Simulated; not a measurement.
# SiF2, BLYP: a self-consistent calculation at fixed positions

Program: an electronic-structure code (development build), plane waves with its own PAW datasets. The system is an isolated atom, molecule or cluster in a periodic box.

## Input

Lengths are in Å, energies in eV and positions fractional. Keys for the starting density, mixing and convergence are left out.

```yaml
crystal:
  lattice:
    - [12.166475, 0.0, 0.0]
    - [0.0, 12.034896, 0.0]
    - [0.0, 0.0, 10.810739]
  atoms:
    - { symbol: Si, position: [0.558842747, 0.565415661, 0.483794624] }
    - { symbol: F, position: [0.429884347, 0.550883361, 0.516205376] }
    - { symbol: F, position: [0.570115653, 0.434584339, 0.495190488] }
kpoints:
  mp_grid: { grid: [1, 1, 1], shift: [0.0, 0.0, 0.0] }
magnetization:
  spin_polarized: false
scf:
  occupations: { method: fermi_dirac, width: 0.0996 }
  lower_state_search: "off"
hamiltonian:
  pseudopotentials: { kind: paw }
  xc: blyp
basis:
  ecutwfc: 420
```

## Result

- Free energy: -2262.1077 eV per cell, -754.0359 eV per atom (its zero depends on the PAW datasets)
- Energy extrapolated to zero smearing: -2262.1077 eV per cell
- Valence electrons: 18
- k-points at the start of the run: 1
- Spin: not polarised

Electrons near each atom are the smooth valence density's integral over a sphere (radii in Å: Si 1.40, F 0.96). The spheres may overlap, only waves up to 11 Å⁻¹ are summed, and the values aren't ionic charges.

| Atom | Electrons |
|---|---|
| Si 1 | 5.25 |
| F 2 | 6.77 |
| F 3 | 6.79 |

Long-wave Fourier components of the smooth valence density, as its integral over the cell times exp(-iG·r), in electrons:

| h k l | d, Å | Re | Im |
|---|---|---|---|
| 1 0 0 | 12.166 | -15.8 | 1.22 |
| 0 1 0 | 12.035 | -16.2 | 0.76 |
| 0 0 1 | 10.811 | -17.3 | 0.16 |
| 1 1 0 | 8.556 | 15.9 | -1.51 |
| 1 -1 0 | 8.556 | 12.6 | -0.29 |
| 1 0 1 | 8.081 | 15.8 | -1.28 |
| 1 0 -1 | 8.081 | 14.7 | -0.96 |
| 0 1 1 | 8.042 | 15.4 | -0.83 |
| 0 1 -1 | 8.042 | 15.7 | -0.44 |
| 1 1 1 | 6.709 | -15.7 | 1.64 |
| 1 1 -1 | 6.709 | -15.0 | 1.03 |
| 1 -1 1 | 6.709 | -12.7 | 0.38 |
| 1 -1 -1 | 6.709 | -11.5 | 0.25 |
| 2 0 0 | 6.083 | 10.3 | -1.78 |

This state isn't known to be the ground state.
